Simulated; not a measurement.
# TiRb2Cl6, PBEsol: a self-consistent calculation at fixed positions

Program: an electronic-structure code (development build), plane waves with its own PAW datasets. The cell is strained, with displaced atoms. It was generated, and needn't be a real material.

## Input

Lengths are in Å, energies in eV and positions fractional. Keys for the starting density, mixing and convergence are left out.

```yaml
crystal:
  lattice:
    - [-0.000285, 4.919976, 4.918881]
    - [4.918193, 0.000603, 4.917993]
    - [4.917801, 4.918696, 0.000996]
  atoms:
    - { symbol: Ti, position: [0.991982, 0.002399, 0.001684] }
    - { symbol: Rb, position: [0.246087, 0.253731, 0.25401] }
    - { symbol: Rb, position: [0.752212, 0.753197, 0.74786] }
    - { symbol: Cl, position: [0.762785, 0.229977, 0.237885] }
    - { symbol: Cl, position: [0.23821, 0.766125, 0.232228] }
    - { symbol: Cl, position: [0.243189, 0.769353, 0.756388] }
    - { symbol: Cl, position: [0.766152, 0.230481, 0.765616] }
    - { symbol: Cl, position: [0.242207, 0.232483, 0.763159] }
    - { symbol: Cl, position: [0.759408, 0.75378, 0.243499] }
kpoints:
  mp_grid: { grid: [3, 3, 3], shift: [0.0, 0.0, 0.0] }
magnetization:
  spin_polarized: false
scf:
  occupations: { method: fermi_dirac }
  lower_state_search: "off"
hamiltonian:
  pseudopotentials: { kind: paw }
  xc: pbesol
basis:
  ecutwfc: 420
```

## Result

- Free energy: -15289.1264 eV per cell, -1698.7918 eV per atom (its zero depends on the PAW datasets)
- Energy extrapolated to zero smearing: -15289.1263 eV per cell
- Valence electrons: 72
- k-points at the start of the run: 14
- Spin: not polarised

Electrons near each atom are the smooth valence density's integral over a sphere (radii in Å: Ti 1.40, Rb 1.40, Cl 1.28). The spheres may overlap, only waves up to 11 Å⁻¹ are summed, and the values aren't ionic charges.

| Atom | Electrons |
|---|---|
| Ti 1 | 11.18 |
| Rb 2 | 7.44 |
| Rb 3 | 7.44 |
| Cl 4 | 6.23 |
| Cl 5 | 6.22 |
| Cl 6 | 6.22 |
| Cl 7 | 6.24 |
| Cl 8 | 6.22 |
| Cl 9 | 6.21 |

Long-wave Fourier components of the smooth valence density, as its integral over the cell times exp(-iG·r), in electrons:

| h k l | d, Å | Re | Im |
|---|---|---|---|
| 1 0 0 | 5.680 | 12.6 | 0.41 |
| 1 1 1 | 5.680 | 13.0 | 0.25 |
| 0 1 0 | 5.679 | 13.5 | -0.05 |
| 0 0 1 | 5.678 | 12.3 | -0.09 |
| 1 0 1 | 4.919 | 7.78 | 0.17 |
| 0 1 1 | 4.918 | 7.76 | 0.33 |
| 1 1 0 | 4.918 | 7.59 | -0.08 |
| 2 1 1 | 3.479 | 9.44 | 0.27 |
| 1 -1 0 | 3.478 | 9.61 | 0.77 |
| 1 1 2 | 3.478 | 9.60 | -0.45 |
| 1 2 1 | 3.478 | 9.64 | -0.78 |
| 1 0 -1 | 3.478 | 9.39 | 0.60 |
| 0 1 -1 | 3.477 | 9.57 | -0.90 |
| 2 0 1 | 2.967 | 5.71 | 0.67 |

This state isn't known to be the ground state.
